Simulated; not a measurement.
# YNH3I3, r2SCAN: a self-consistent calculation at fixed positions

Program: an electronic-structure code (development build), plane waves with its own PAW datasets. The system is an isolated atom, molecule or cluster in a periodic box.

## Input

Lengths are in Å, energies in eV and positions fractional. Keys for the starting density, mixing and convergence are left out.

```yaml
crystal:
  lattice:
    - [12.998383, 0.0, 0.0]
    - [0.0, 13.127625, 0.0]
    - [0.0, 0.0, 13.078824]
  atoms:
    - { symbol: "Y", position: [0.52391158, 0.463393469, 0.491145052] }
    - { symbol: "N", position: [0.623743977, 0.348236271, 0.355385065] }
    - { symbol: H, position: [0.689055874, 0.328047285, 0.394954293] }
    - { symbol: H, position: [0.583296158, 0.307882858, 0.331707909] }
    - { symbol: H, position: [0.648948453, 0.393432102, 0.309031662] }
    - { symbol: I, position: [0.310944126, 0.381705264, 0.500696567] }
    - { symbol: I, position: [0.5254009, 0.692117142, 0.417828205] }
    - { symbol: I, position: [0.611696964, 0.441673903, 0.690968338] }
kpoints:
  mp_grid: { grid: [1, 1, 1], shift: [0.0, 0.0, 0.0] }
magnetization:
  spin_polarized: false
scf:
  occupations: { method: gaussian, width: 0.0123 }
  lower_state_search: "off"
hamiltonian:
  pseudopotentials: { kind: paw }
  xc: r2scan
basis:
  ecutwfc: 500
```

## Result

- Free energy: -26880.8082 eV per cell, -3360.1010 eV per atom (its zero depends on the PAW datasets)
- Energy extrapolated to zero smearing: -26880.8082 eV per cell
- Valence electrons: 70
- k-points at the start of the run: 1
- Spin: not polarised

Electrons near each atom are the smooth valence density's integral over a sphere (radii in Å: Y 1.40, N 1.02, H 0.66, I 1.40). The spheres may overlap, only waves up to 11 Å⁻¹ are summed, and the values aren't ionic charges.

| Atom | Electrons |
|---|---|
| Y 1 | 8.65 |
| N 2 | 5.81 |
| H 3 | 0.92 |
| H 4 | 1.45 |
| H 5 | 1.19 |
| I 6 | 15.09 |
| I 7 | 15.07 |
| I 8 | 15.12 |

Long-wave Fourier components of the smooth valence density, as its integral over the cell times exp(-iG·r), in electrons:

| h k l | d, Å | Re | Im |
|---|---|---|---|
| 0 1 0 | 13.128 | -47.8 | -9.99 |
| 0 0 1 | 13.079 | -51.7 | 0.83 |
| 1 0 0 | 12.998 | -50.5 | 4.78 |
| 0 1 1 | 9.265 | 42.2 | -1.75 |
| 0 1 -1 | 9.265 | 26.0 | 13.0 |
| 1 1 0 | 9.237 | 29.4 | -4.15 |
| 1 -1 0 | 9.237 | 37.9 | -3.81 |
| 1 0 1 | 9.220 | 32.6 | 5.28 |
| 1 0 -1 | 9.220 | 40.9 | 3.46 |
| 1 1 1 | 7.545 | -17.8 | 5.32 |
| 1 1 -1 | 7.545 | -13.9 | -6.95 |
| 1 -1 1 | 7.545 | -17.5 | -2.27 |
| 1 -1 -1 | 7.545 | -44.9 | -9.76 |
| 0 2 0 | 6.564 | 6.56 | 25.3 |

This state isn't known to be the ground state.
